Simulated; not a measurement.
# YB2Ru3, PBE with spin-orbit coupling: a self-consistent calculation at fixed positions

Program: an electronic-structure code (development build), plane waves with its own PAW datasets. The cell is strained, with displaced atoms. It was generated, and needn't be a real material.

## Input

Lengths are in Å, energies in eV and positions fractional. Keys for the starting density, mixing and convergence are left out.

```yaml
crystal:
  lattice:
    - [5.560004, -0.006778, 0.000569]
    - [-2.785872, 4.827132, -0.002356]
    - [0.000314, -0.001321, 3.064475]
  atoms:
    - { symbol: "Y", position: [0.988948, 0.995581, 0.021363] }
    - { symbol: B, position: [0.329232, 0.616538, 0.948018] }
    - { symbol: B, position: [0.659869, 0.357966, 0.017408] }
    - { symbol: Ru, position: [0.504443, 0.984472, 0.525272], spin: 2, spin_axis: [0.0001, -0.00043, 1.0] }
    - { symbol: Ru, position: [0.526646, 0.568328, 0.545121], spin: 2, spin_axis: [0.0001, -0.00043, 1.0] }
    - { symbol: Ru, position: [0.982879, 0.428466, 0.485277], spin: 2, spin_axis: [0.0001, -0.00043, 1.0] }
kpoints:
  mp_grid: { grid: [4, 4, 6], shift: [0.0, 0.0, 0.5] }
magnetization:
  noncollinear: true
  spin_orbit: true
scf:
  occupations: { method: fermi_dirac }
hamiltonian:
  pseudopotentials: { kind: paw_fr }
  xc: pbe
basis:
  ecutwfc: 420
```

## Result

- Free energy: -21802.2548 eV per cell, -3633.7091 eV per atom (its zero depends on the PAW datasets)
- Energy extrapolated to zero smearing: -21802.1723 eV per cell
- Valence electrons: 65
- k-points at the start of the run: 96
- Spin: spinor wavefunctions, with every site's spin moment under 0.01 μB

Electrons near each atom are the smooth valence density's integral over a sphere (radii in Å: Y 1.40, B 1.15, Ru 1.40). The spheres may overlap, only waves up to 11 Å⁻¹ are summed, and the values aren't ionic charges.

| Atom | Electrons |
|---|---|
| Y 1 | 9.04 |
| B 2 | 3.61 |
| B 3 | 2.86 |
| Ru 4 | 15.37 |
| Ru 5 | 15.90 |
| Ru 6 | 15.42 |

Long-wave Fourier components of the smooth valence density, as the integral over the cell of the density times exp(-iG·r), in electrons:

| h k l | d, Å | Re | Im |
|---|---|---|---|
| 0 1 0 | 4.824 | -5.68 | 0.99 |
| 1 -1 0 | 4.822 | -5.92 | 9.80 |
| 1 0 0 | 4.812 | -7.20 | 4.39 |
| 0 0 1 | 3.064 | -20.9 | 3.07 |
| 1 -2 0 | 2.787 | -2.55 | -10.3 |
| 1 1 0 | 2.781 | -2.13 | -9.66 |
| 2 -1 0 | 2.780 | -1.88 | 0.33 |
| 0 1 -1 | 2.588 | 11.2 | 0.41 |
| 1 -1 1 | 2.587 | 10.9 | -4.64 |
| 1 -1 -1 | 2.586 | 12.9 | -6.78 |
| 0 1 1 | 2.586 | 7.59 | -1.47 |
| 1 0 -1 | 2.585 | 10.9 | 2.94 |
| 1 0 1 | 2.585 | 11.2 | -7.29 |
| 0 2 0 | 2.412 | 20.9 | 1.80 |

This state isn't known to be the ground state.
